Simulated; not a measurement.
# Rh7Ge4, PBE: a self-consistent calculation at fixed positions

Program: an electronic-structure code (development build), plane waves with its own PAW datasets. The cell is a crystal's, with a point defect. It was generated, and needn't be a real material.

## Input

Lengths are in Å, energies in eV and positions fractional. Keys for the starting density, mixing and convergence are left out.

```yaml
crystal:
  lattice:
    - [5.448686, 0.003035, -0.137242]
    - [0.002321, 3.949662, -0.078738]
    - [-0.204098, -0.153129, 7.603476]
  atoms:
    - { symbol: Rh, position: [0.041322, 0.263552, 0.217323] }
    - { symbol: Rh, position: [0.524327, 0.260447, 0.301889] }
    - { symbol: Rh, position: [0.957429, 0.74065, 0.792857] }
    - { symbol: Rh, position: [0.168043, 0.235656, 0.578144] }
    - { symbol: Rh, position: [0.329114, 0.738947, 0.07338] }
    - { symbol: Rh, position: [0.679291, 0.250727, 0.932582] }
    - { symbol: Rh, position: [0.835423, 0.752543, 0.431] }
    - { symbol: Ge, position: [0.713009, 0.247184, 0.602235] }
    - { symbol: Ge, position: [0.78319, 0.754471, 0.108805] }
    - { symbol: Ge, position: [0.214159, 0.269246, 0.887882] }
    - { symbol: Ge, position: [0.284668, 0.739147, 0.393593] }
kpoints:
  mp_grid: { grid: [4, 5, 3], shift: [0.5, 0.0, 0.5] }
magnetization:
  spin_polarized: false
scf:
  occupations: { method: fermi_dirac }
  lower_state_search: "off"
hamiltonian:
  pseudopotentials: { kind: paw }
  xc: pbe
basis:
  ecutwfc: 420
```

## Result

- Free energy: -62004.1218 eV per cell, -5636.7383 eV per atom (its zero depends on the PAW datasets)
- Energy extrapolated to zero smearing: -62004.0041 eV per cell
- Valence electrons: 175
- k-points at the start of the run: 30
- Spin: not polarised

Electrons near each atom are the smooth valence density's integral over a sphere (radii in Å: Rh 1.40, Ge 1.40). The spheres may overlap, only waves up to 11 Å⁻¹ are summed, and the values aren't ionic charges.

| Atom | Electrons |
|---|---|
| Rh 1 | 16.46 |
| Rh 2 | 16.47 |
| Rh 3 | 16.39 |
| Rh 4 | 16.48 |
| Rh 5 | 16.51 |
| Rh 6 | 16.44 |
| Rh 7 | 16.58 |
| Ge 8 | 13.26 |
| Ge 9 | 13.49 |
| Ge 10 | 13.44 |
| Ge 11 | 13.43 |

Long-wave Fourier components of the smooth valence density, as its integral over the cell times exp(-iG·r), in electrons:

| h k l | d, Å | Re | Im |
|---|---|---|---|
| 0 0 1 | 7.591 | 2.01 | -14.9 |
| 1 0 0 | 5.443 | 15.0 | 2.52 |
| 1 0 -1 | 4.537 | -0.98 | -13.5 |
| 1 0 1 | 4.319 | -8.98 | 13.1 |
| 0 1 0 | 3.947 | -3.89 | -12.7 |
| 0 0 2 | 3.796 | 8.22 | 7.86 |
| 0 1 -1 | 3.561 | -14.8 | 3.04 |
| 0 1 1 | 3.446 | 9.86 | 5.77 |
| 1 -1 0 | 3.196 | 3.57 | -8.62 |
| 1 1 0 | 3.195 | -3.45 | 12.9 |
| 1 0 -2 | 3.192 | -13.6 | 6.10 |
| 1 0 2 | 3.040 | -6.58 | -3.44 |
| 1 1 -1 | 3.013 | 10.3 | 1.19 |
| 1 -1 1 | 2.948 | 6.60 | 7.11 |

This state isn't known to be the ground state.
